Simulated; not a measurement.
# O6La2V2, PBE +U: a self-consistent calculation at fixed positions

Program: an electronic-structure code (development build), plane waves with its own PAW datasets. The cell is strained, with displaced atoms. It was generated, and needn't be a real material.

## Input

Lengths are in Å, energies in eV and positions fractional. Keys for the starting density, mixing and convergence are left out.

```yaml
crystal:
  lattice:
    - [7.880243, 0.083519, -0.100792]
    - [0.04176, 3.888123, 0.0434]
    - [-0.050396, 0.0434, 3.901483]
  atoms:
    - { symbol: O, position: [0.240486, 0.488969, 0.013351] }
    - { symbol: O, position: [0.738559, 0.535785, 0.975758] }
    - { symbol: O, position: [0.993717, 0.51046, 0.537687] }
    - { symbol: O, position: [0.495713, 0.458919, 0.50143] }
    - { symbol: O, position: [0.231747, 0.954928, 0.47592] }
    - { symbol: O, position: [0.754462, 0.998105, 0.528479] }
    - { symbol: La, position: [0.998336, 0.957641, 0.954595] }
    - { symbol: La, position: [0.503832, 0.00362, 0.023483] }
    - { symbol: V, position: [0.222951, 0.52448, 0.489631] }
    - { symbol: V, position: [0.761334, 0.509232, 0.488912] }
kpoints:
  mp_grid: { grid: [3, 5, 5], shift: [0.0, 0.5, 0.5] }
magnetization:
  spin_polarized: false
scf:
  occupations: { method: fermi_dirac }
  lower_state_search: "off"
hamiltonian:
  pseudopotentials: { kind: paw }
  xc: pbe
  hubbard:
    projectors: all-electron-ortho-atomic
    sites: [{ species: V, l: d, u_eff: 3.45 }]
basis:
  ecutwfc: 420
```

## Result

- Free energy: -21734.3276 eV per cell, -2173.4328 eV per atom (its zero depends on the PAW datasets)
- Energy extrapolated to zero smearing: -21734.2603 eV per cell
- Valence electrons: 84
- k-points at the start of the run: 38
- Spin: not polarised

Electrons near each atom are the smooth valence density's integral over a sphere (radii in Å: O 0.95, La 1.40, V 1.40). The spheres may overlap, only waves up to 11 Å⁻¹ are summed, and the values aren't ionic charges.

| Atom | Electrons |
|---|---|
| O 1 | 5.74 |
| O 2 | 5.75 |
| O 3 | 5.85 |
| O 4 | 5.66 |
| O 5 | 5.83 |
| O 6 | 5.75 |
| La 7 | 8.26 |
| La 8 | 8.12 |
| V 9 | 13.92 |
| V 10 | 13.41 |

Eigenvalues of the Hubbard occupation matrices (for one spin):

- V 9 3d: 0.21 0.24 0.24 0.30 0.75
- V 10 3d: 0.20 0.22 0.25 0.28 0.76

Long-wave Fourier components of the smooth valence density, as its integral over the cell times exp(-iG·r), in electrons:

| h k l | d, Å | Re | Im |
|---|---|---|---|
| 1 0 0 | 7.877 | 3.59 | 0.58 |
| 2 0 0 | 3.938 | -17.1 | -3.60 |
| 0 0 1 | 3.900 | -18.1 | 1.24 |
| 0 1 0 | 3.887 | -18.1 | 4.79 |
| 1 0 -1 | 3.532 | -0.11 | -3.23 |
| 1 1 0 | 3.516 | -1.01 | 3.82 |
| 1 0 1 | 3.459 | -5.61 | 2.90 |
| 1 -1 0 | 3.456 | -2.37 | -3.03 |
| 2 0 -1 | 2.808 | 14.0 | -1.74 |
| 2 1 0 | 2.797 | 14.6 | -2.22 |
| 0 1 1 | 2.785 | 13.7 | -0.30 |
| 2 -1 0 | 2.737 | 12.5 | 4.63 |
| 2 0 1 | 2.736 | 12.6 | 2.52 |
| 0 1 -1 | 2.722 | 13.6 | -0.94 |

This state isn't known to be the ground state.
